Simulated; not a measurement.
# CsEuCl3, r2SCAN: a self-consistent calculation at fixed positions

Program: an electronic-structure code (development build), plane waves with its own PAW datasets. The cell matches entry 2101581 of the Crystallography Open Database, at 1.017 times its volume per atom.

## Input

Lengths are in Å, energies in eV and positions fractional. Keys for the starting density, mixing and convergence are left out.

```yaml
crystal:
  lattice:
    - [5.620097, 0.0, 0.0]
    - [0.0, 5.620097, 0.0]
    - [0.0, 0.0, 5.651275]
  atoms:
    - { symbol: Cs, position: [0.0, 0.0, 0.0] }
    - { symbol: Eu, position: [0.5, 0.5, 0.512] }
    - { symbol: Cl, position: [0.5, 0.5, 0.974] }
    - { symbol: Cl, position: [0.0, 0.5, 0.5] }
    - { symbol: Cl, position: [0.5, 0.0, 0.5] }
kpoints:
  mp_grid: { grid: [3, 3, 3], shift: [0.0, 0.0, 0.5] }
magnetization:
  spin_polarized: false
scf:
  occupations: { method: gaussian, width: 0.2465 }
  lower_state_search: standard
hamiltonian:
  pseudopotentials: { kind: paw }
  xc: r2scan
basis:
  ecutwfc: 500
```

## Result

- Free energy: -17721.5179 eV per cell, -3544.3036 eV per atom (its zero depends on the PAW datasets)
- Energy extrapolated to zero smearing: -17721.4448 eV per cell
- Valence electrons: 47
- k-points at the start of the run: 14 (the crystal's symmetry wasn't imposed)
- Spin: not polarised

Electrons near each atom are the smooth valence density's integral over a sphere (radii in Å: Cs 1.40, Eu 1.40, Cl 1.28). The spheres may overlap, only waves up to 11 Å⁻¹ are summed, and the values aren't ionic charges.

| Atom | Electrons |
|---|---|
| Cs 1 | 6.66 |
| Eu 2 | 14.84 |
| Cl 3 | 6.27 |
| Cl 4 | 6.25 |
| Cl 5 | 6.25 |

Long-wave Fourier components of the smooth valence density, as its integral over the cell times exp(-iG·r), in electrons:

| h k l | d, Å | Re | Im |
|---|---|---|---|
| 0 0 1 | 5.651 | -13.6 | 2.03 |
| 0 1 0 | 5.620 | -13.5 | 0.00 |
| 1 0 0 | 5.620 | -13.5 | 0.00 |
| 0 1 1 | 3.985 | 11.7 | -1.71 |
| 0 1 -1 | 3.985 | 11.7 | 1.71 |
| 1 0 1 | 3.985 | 11.7 | -1.71 |
| 1 0 -1 | 3.985 | 11.7 | 1.71 |
| 1 1 0 | 3.974 | 11.7 | 0.00 |
| 1 -1 0 | 3.974 | 11.6 | 0.00 |
| 1 1 1 | 3.251 | 4.85 | 1.45 |
| 1 1 -1 | 3.251 | 4.85 | -1.45 |
| 1 -1 1 | 3.251 | 4.85 | 1.44 |
| 1 -1 -1 | 3.251 | 4.86 | -1.44 |
| 0 0 2 | 2.826 | 21.3 | -0.32 |

This state isn't known to be the ground state.
